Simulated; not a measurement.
# F8Cd4, a composed functional: a self-consistent calculation at fixed positions

Program: an electronic-structure code (development build), plane waves with its own PAW datasets. The cell is a crystal's, with a point defect. It was generated, and needn't be a real material.

## Input

Lengths are in Å, energies in eV and positions fractional. Keys for the starting density, mixing and convergence are left out.

```yaml
crystal:
  lattice:
    - [-2.695349, 0.000232, 2.694057]
    - [2.69617, -5.390307, 2.694413]
    - [2.698732, 5.393333, 2.697905]
  atoms:
    - { symbol: F, position: [0.008353, 0.995194, 0.991617] }
    - { symbol: Cd, position: [0.014242, 0.498967, 0.495815] }
    - { symbol: Cd, position: [0.500945, 0.001728, 0.497595] }
    - { symbol: Cd, position: [0.501845, 0.50598, 0.999839] }
    - { symbol: F, position: [0.999416, 0.131823, 0.372461] }
    - { symbol: Cd, position: [0.005505, 0.619892, 0.87688] }
    - { symbol: F, position: [0.489634, 0.122353, 0.880956] }
    - { symbol: F, position: [0.51463, 0.629204, 0.364333] }
    - { symbol: F, position: [0.000973, 0.367281, 0.120778] }
    - { symbol: F, position: [0.999177, 0.880042, 0.633027] }
    - { symbol: F, position: [0.497224, 0.368394, 0.619136] }
    - { symbol: F, position: [0.495307, 0.879296, 0.127581] }
kpoints:
  mp_grid: { grid: [5, 3, 3], shift: [0.5, 0.0, 0.5] }
magnetization:
  spin_polarized: false
scf:
  occupations: { method: fermi_dirac }
  lower_state_search: "off"
hamiltonian:
  pseudopotentials: { kind: paw }
  xc: { exchange: rpbe, correlation: pbe }
basis:
  ecutwfc: 420
```

## Result

- Free energy: -39525.5071 eV per cell, -3293.7923 eV per atom (its zero depends on the PAW datasets)
- Energy extrapolated to zero smearing: -39525.4066 eV per cell
- Valence electrons: 136
- k-points at the start of the run: 23
- Spin: not polarised

Electrons near each atom are the smooth valence density's integral over a sphere (radii in Å: F 0.96, Cd 1.40). The spheres may overlap, only waves up to 11 Å⁻¹ are summed, and the values aren't ionic charges.

| Atom | Electrons |
|---|---|
| F 1 | 6.46 |
| Cd 2 | 18.69 |
| Cd 3 | 18.52 |
| Cd 4 | 19.00 |
| F 5 | 6.67 |
| Cd 6 | 19.09 |
| F 7 | 6.56 |
| F 8 | 6.72 |
| F 9 | 6.64 |
| F 10 | 6.66 |
| F 11 | 6.69 |
| F 12 | 6.61 |

Long-wave Fourier components of the smooth valence density, as its integral over the cell times exp(-iG·r), in electrons:

| h k l | d, Å | Re | Im |
|---|---|---|---|
| 0 0 1 | 6.230 | -2.38 | 6.91 |
| 0 1 0 | 6.225 | -18.6 | 7.30 |
| 0 1 -1 | 5.392 | -11.0 | 11.3 |
| 0 1 1 | 3.814 | -18.6 | 1.56 |
| 1 0 0 | 3.811 | -0.02 | -2.03 |
| 0 1 -2 | 3.253 | -2.86 | 5.60 |
| 1 0 -1 | 3.251 | -3.16 | -6.88 |
| 1 -1 0 | 3.251 | -14.7 | -4.22 |
| 0 2 -1 | 3.251 | -12.4 | -8.37 |
| 1 0 1 | 3.250 | -1.36 | 6.84 |
| 1 1 0 | 3.249 | -15.3 | 5.48 |
| 0 0 2 | 3.115 | 46.5 | 9.92 |
| 0 2 0 | 3.112 | 46.8 | -9.13 |
| 1 -1 1 | 3.112 | 46.0 | -8.60 |

This state isn't known to be the ground state.
